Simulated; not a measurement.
# V2C2O6, LDA: a self-consistent calculation at fixed positions

Program: an electronic-structure code (development build), plane waves with its own PAW datasets. The cell is a known structure type with other elements put in, at an estimated volume. It was generated, and needn't be a real material.

## Input

Lengths are in Å, energies in eV and positions fractional. Keys for the starting density, mixing and convergence are left out.

```yaml
crystal:
  lattice:
    - [2.22379111, 3.85171616, 0.0]
    - [-2.22379111, 3.85171616, 0.0]
    - [0.0, -2.56781077, 4.25523161]
  atoms:
    - { symbol: V, position: [0.0, 0.0, 0.0] }
    - { symbol: V, position: [0.5, 0.5, 0.5] }
    - { symbol: C, position: [0.25, 0.25, 0.75] }
    - { symbol: C, position: [0.75, 0.75, 0.25] }
    - { symbol: O, position: [0.5396, 0.9604, 0.75] }
    - { symbol: O, position: [0.25, 0.5396, 0.75] }
    - { symbol: O, position: [0.9604, 0.25, 0.75] }
    - { symbol: O, position: [0.4604, 0.0396, 0.25] }
    - { symbol: O, position: [0.75, 0.4604, 0.25] }
    - { symbol: O, position: [0.0396, 0.75, 0.25] }
kpoints:
  mp_grid: { grid: [5, 5, 4], shift: [0.5, 0.5, 0.0] }
magnetization:
  spin_polarized: false
scf:
  occupations: { method: fermi_dirac }
  lower_state_search: "off"
hamiltonian:
  pseudopotentials: { kind: paw }
  xc: lda
basis:
  ecutwfc: 420
```

## Result

- Free energy: -9536.3391 eV per cell, -953.6339 eV per atom (its zero depends on the PAW datasets)
- Energy extrapolated to zero smearing: -9536.1989 eV per cell
- Valence electrons: 70
- k-points at the start of the run: 33
- Spin: not polarised

Electrons near each atom are the smooth valence density's integral over a sphere (radii in Å: V 1.40, C 1.06, O 0.95). The spheres may overlap, only waves up to 11 Å⁻¹ are summed, and the values aren't ionic charges.

| Atom | Electrons |
|---|---|
| V 1 | 13.82 |
| V 2 | 13.82 |
| C 3 | 6.03 |
| C 4 | 6.03 |
| O 5 | 6.09 |
| O 6 | 6.09 |
| O 7 | 6.09 |
| O 8 | 6.09 |
| O 9 | 6.09 |
| O 10 | 6.09 |

Long-wave Fourier components of the smooth valence density, as its integral over the cell times exp(-iG·r), in electrons:

| h k l | d, Å | Re | Im |
|---|---|---|---|
| 1 1 0 | 3.298 | 8.56 | 0.00 |
| 0 1 -1 | 3.298 | 8.56 | 0.00 |
| 1 0 -1 | 3.298 | 8.56 | 0.00 |
| 0 1 1 | 2.458 | 21.3 | 0.00 |
| 1 0 1 | 2.458 | 21.3 | 0.00 |
| 1 1 -2 | 2.458 | 21.3 | 0.00 |
| 1 2 -1 | 2.224 | 6.27 | 0.00 |
| 2 1 -1 | 2.224 | 6.27 | 0.00 |
| 1 -1 0 | 2.224 | 6.27 | 0.00 |
| 0 0 2 | 2.128 | -9.61 | 0.00 |
| 1 2 0 | 1.971 | -14.4 | 0.00 |
| 1 2 -2 | 1.971 | 14.4 | 0.00 |
| 2 1 0 | 1.971 | 14.4 | 0.00 |
| 2 1 -2 | 1.971 | -14.4 | 0.00 |

This state isn't known to be the ground state.
